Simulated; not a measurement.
# SbNiMg, PBE: a self-consistent calculation at fixed positions

Program: an electronic-structure code (development build), plane waves with its own PAW datasets. The cell is a crystal's, with a point defect. It was generated, and needn't be a real material.

## Input

Lengths are in Å, energies in eV and positions fractional. Keys for the starting density, mixing and convergence are left out.

```yaml
crystal:
  lattice:
    - [-0.085595, 3.15111, 3.074152]
    - [3.033843, 0.015214, 2.973344]
    - [3.058178, 3.074636, -0.009122]
  atoms:
    - { symbol: Sb, position: [0.483342, 0.485737, 0.518021] }
    - { symbol: Ni, position: [0.247641, 0.279135, 0.230512] }
    - { symbol: Mg, position: [0.985977, 0.998114, 0.038356] }
kpoints:
  mp_grid: { grid: [5, 5, 5], shift: [0.5, 0.0, 0.5] }
magnetization:
  spin_polarized: false
scf:
  occupations: { method: fermi_dirac, width: 0.0326 }
  lower_state_search: "off"
hamiltonian:
  pseudopotentials: { kind: paw }
  xc: pbe
basis:
  ecutwfc: 420
```

## Result

- Free energy: -14249.0750 eV per cell, -4749.6917 eV per atom (its zero depends on the PAW datasets)
- Energy extrapolated to zero smearing: -14249.0717 eV per cell
- Valence electrons: 43
- k-points at the start of the run: 63
- Spin: not polarised

Electrons near each atom are the smooth valence density's integral over a sphere (radii in Å: Sb 1.40, Ni 1.38, Mg 1.40). The spheres may overlap, only waves up to 11 Å⁻¹ are summed, and the values aren't ionic charges.

| Atom | Electrons |
|---|---|
| Sb 1 | 13.20 |
| Ni 2 | 17.74 |
| Mg 3 | 9.05 |

Long-wave Fourier components of the smooth valence density, as the integral over the cell of the density times exp(-iG·r), in electrons:

| h k l | d, Å | Re | Im |
|---|---|---|---|
| 1 0 0 | 3.651 | -2.34 | -15.2 |
| 0 0 1 | 3.532 | -0.79 | -15.2 |
| 1 1 1 | 3.518 | -1.81 | 12.7 |
| 0 1 0 | 3.493 | -5.04 | -15.1 |
| 1 0 1 | 3.104 | 2.47 | -3.10 |
| 0 1 1 | 3.087 | 2.23 | -1.01 |
| 1 1 0 | 3.026 | 2.32 | 4.74 |
| 1 -1 0 | 2.210 | 23.7 | 2.78 |
| 1 0 -1 | 2.200 | 23.3 | 2.15 |
| 2 1 1 | 2.199 | 23.7 | 0.52 |
| 1 1 2 | 2.168 | 23.1 | -1.60 |
| 0 1 -1 | 2.135 | 22.5 | -0.55 |
| 1 2 1 | 2.123 | 22.7 | -2.19 |
| 2 0 1 | 1.898 | -1.43 | 8.96 |

This state isn't known to be the ground state. Spin polarisation was switched off, and a magnetic state may lie much lower.
